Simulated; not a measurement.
# Ca4Au4Pb2, r2SCAN: a self-consistent calculation at fixed positions

Program: an electronic-structure code (development build), plane waves with its own PAW datasets. The cell is strained, with displaced atoms. It was generated, and needn't be a real material.

## Input

Lengths are in Å, energies in eV and positions fractional. Keys for the starting density, mixing and convergence are left out.

```yaml
crystal:
  lattice:
    - [8.565365, 0.001885, -0.024217]
    - [0.001885, 8.031146, 0.26065]
    - [-0.011525, 0.124047, 3.925962]
  atoms:
    - { symbol: Ca, position: [0.187923, 0.655203, 0.454061] }
    - { symbol: Ca, position: [0.315266, 0.173246, 0.54349] }
    - { symbol: Ca, position: [0.835319, 0.30728, 0.513486] }
    - { symbol: Ca, position: [0.647299, 0.811617, 0.50438] }
    - { symbol: Au, position: [0.637202, 0.108857, 0.882074] }
    - { symbol: Au, position: [0.883167, 0.624181, 0.056991] }
    - { symbol: Au, position: [0.37109, 0.852657, 0.04995] }
    - { symbol: Au, position: [0.153662, 0.386832, 0.981343] }
    - { symbol: Pb, position: [0.99643, 0.008401, 0.0357] }
    - { symbol: Pb, position: [0.511413, 0.486535, 0.980164] }
kpoints:
  mp_grid: { grid: [2, 3, 5], shift: [0.5, 0.5, 0.5] }
magnetization:
  spin_polarized: false
scf:
  occupations: { method: fermi_dirac }
  lower_state_search: "off"
hamiltonian:
  pseudopotentials: { kind: paw }
  xc: r2scan
basis:
  ecutwfc: 500
```

## Result

- Free energy: -83789.0549 eV per cell, -8378.9055 eV per atom (its zero depends on the PAW datasets)
- Energy extrapolated to zero smearing: -83788.9925 eV per cell
- Valence electrons: 144
- k-points at the start of the run: 15
- Spin: not polarised

Electrons near each atom are the smooth valence density's integral over a sphere (radii in Å: Ca 1.40, Au 1.40, Pb 1.40). The spheres may overlap, only waves up to 11 Å⁻¹ are summed, and the values aren't ionic charges.

| Atom | Electrons |
|---|---|
| Ca 1 | 8.48 |
| Ca 2 | 8.39 |
| Ca 3 | 8.41 |
| Ca 4 | 8.40 |
| Au 5 | 17.88 |
| Au 6 | 17.81 |
| Au 7 | 17.87 |
| Au 8 | 17.89 |
| Pb 9 | 11.99 |
| Pb 10 | 12.00 |

Long-wave Fourier components of the smooth valence density, as its integral over the cell times exp(-iG·r), in electrons:

| h k l | d, Å | Re | Im |
|---|---|---|---|
| 1 0 0 | 8.565 | -1.47 | -2.56 |
| 0 1 0 | 8.019 | -2.24 | 1.52 |
| 1 1 0 | 5.856 | -13.6 | 2.76 |
| 1 -1 0 | 5.852 | -15.7 | 7.65 |
| 2 0 0 | 4.283 | -1.98 | -0.34 |
| 0 2 0 | 4.010 | 3.85 | -2.53 |
| 0 0 1 | 3.920 | 43.7 | 1.62 |
| 2 1 0 | 3.779 | -17.1 | 4.96 |
| 2 -1 0 | 3.776 | 20.6 | -5.28 |
| 1 2 0 | 3.632 | 25.1 | -4.10 |
| 1 -2 0 | 3.630 | -19.1 | 7.77 |
| 0 1 1 | 3.614 | 13.5 | 8.79 |
| 1 0 -1 | 3.572 | 8.50 | 7.19 |
| 1 0 1 | 3.557 | -3.97 | -12.7 |

This state isn't known to be the ground state.
